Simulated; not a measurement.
# B4Fe2Sr4, a composed functional: a self-consistent calculation at fixed positions

Program: an electronic-structure code (development build), plane waves with its own PAW datasets. The cell is a known structure type with other elements put in, then strained and with its atoms displaced. It was generated, and needn't be a real material.

## Input

Lengths are in Å, energies in eV and positions fractional. Keys for the starting density, mixing and convergence are left out.

```yaml
crystal:
  lattice:
    - [6.630259, 0.011603, 0.043705]
    - [0.011603, 6.625461, 0.007397]
    - [0.024287, 0.00411, 3.744532]
  atoms:
    - { symbol: B, position: [0.416579, 0.886682, 0.00272] }
    - { symbol: B, position: [0.106387, 0.422744, 0.983033] }
    - { symbol: B, position: [0.623826, 0.106814, 0.998621] }
    - { symbol: B, position: [0.902691, 0.612513, 0.046126] }
    - { symbol: Fe, position: [0.986379, 0.988052, 0.963074] }
    - { symbol: Fe, position: [0.518208, 0.49493, 0.026204] }
    - { symbol: Sr, position: [0.170099, 0.6812, 0.483733] }
    - { symbol: Sr, position: [0.311796, 0.183077, 0.499017] }
    - { symbol: Sr, position: [0.78646, 0.328823, 0.561278] }
    - { symbol: Sr, position: [0.695734, 0.817216, 0.472673] }
kpoints:
  mp_grid: { grid: [2, 2, 3], shift: [0, 0, 0] }
magnetization:
  spin_polarized: false
scf:
  occupations: { method: fermi_dirac }
hamiltonian:
  pseudopotentials: { kind: paw }
  xc: { exchange: pbe, correlation: pbe, exx: { coeff: 0.136 } }
basis:
  ecutwfc: 420
```

## Result

The hybrid ran on the mesh above. Its free energy and density were then corrected to a 3×3×5 mesh, by adding the change that a PBE run showed between the two meshes.

- Free energy: -23752.4333 eV per cell, -2375.2433 eV per atom (its zero depends on the PAW datasets)
- Valence electrons: 84
- k-points at the start of the run: 8
- Spin: not polarised

Electrons near each atom are the smooth valence density's integral over a sphere (radii in Å: B 1.15, Fe 1.40, Sr 1.40). The spheres may overlap, only waves up to 11 Å⁻¹ are summed, and the values aren't ionic charges.

| Atom | Electrons |
|---|---|
| B 1 | 2.51 |
| B 2 | 2.62 |
| B 3 | 2.61 |
| B 4 | 2.73 |
| Fe 5 | 15.39 |
| Fe 6 | 15.41 |
| Sr 7 | 8.37 |
| Sr 8 | 8.25 |
| Sr 9 | 8.38 |
| Sr 10 | 8.38 |

Long-wave Fourier components of the smooth valence density, as its integral over the cell times exp(-iG·r), in electrons:

| h k l | d, Å | Re | Im |
|---|---|---|---|
| 1 0 0 | 6.630 | 0.08 | 4.35 |
| 0 1 0 | 6.625 | -0.97 | 1.45 |
| 1 1 0 | 4.695 | 17.4 | 3.17 |
| 1 -1 0 | 4.678 | 17.8 | -3.87 |
| 0 0 1 | 3.744 | 9.74 | 1.03 |
| 2 0 0 | 3.315 | 10.1 | -2.67 |
| 0 2 0 | 3.313 | 12.5 | 2.75 |
| 1 0 1 | 3.279 | -1.23 | 7.45 |
| 0 1 1 | 3.263 | 3.00 | 4.29 |
| 0 1 -1 | 3.257 | -3.19 | -3.44 |
| 1 0 -1 | 3.242 | 1.13 | -2.53 |
| 2 1 0 | 2.969 | 7.85 | 7.53 |
| 1 2 0 | 2.967 | -9.94 | 2.04 |
| 2 -1 0 | 2.960 | -7.52 | 3.13 |

This state isn't known to be the ground state.
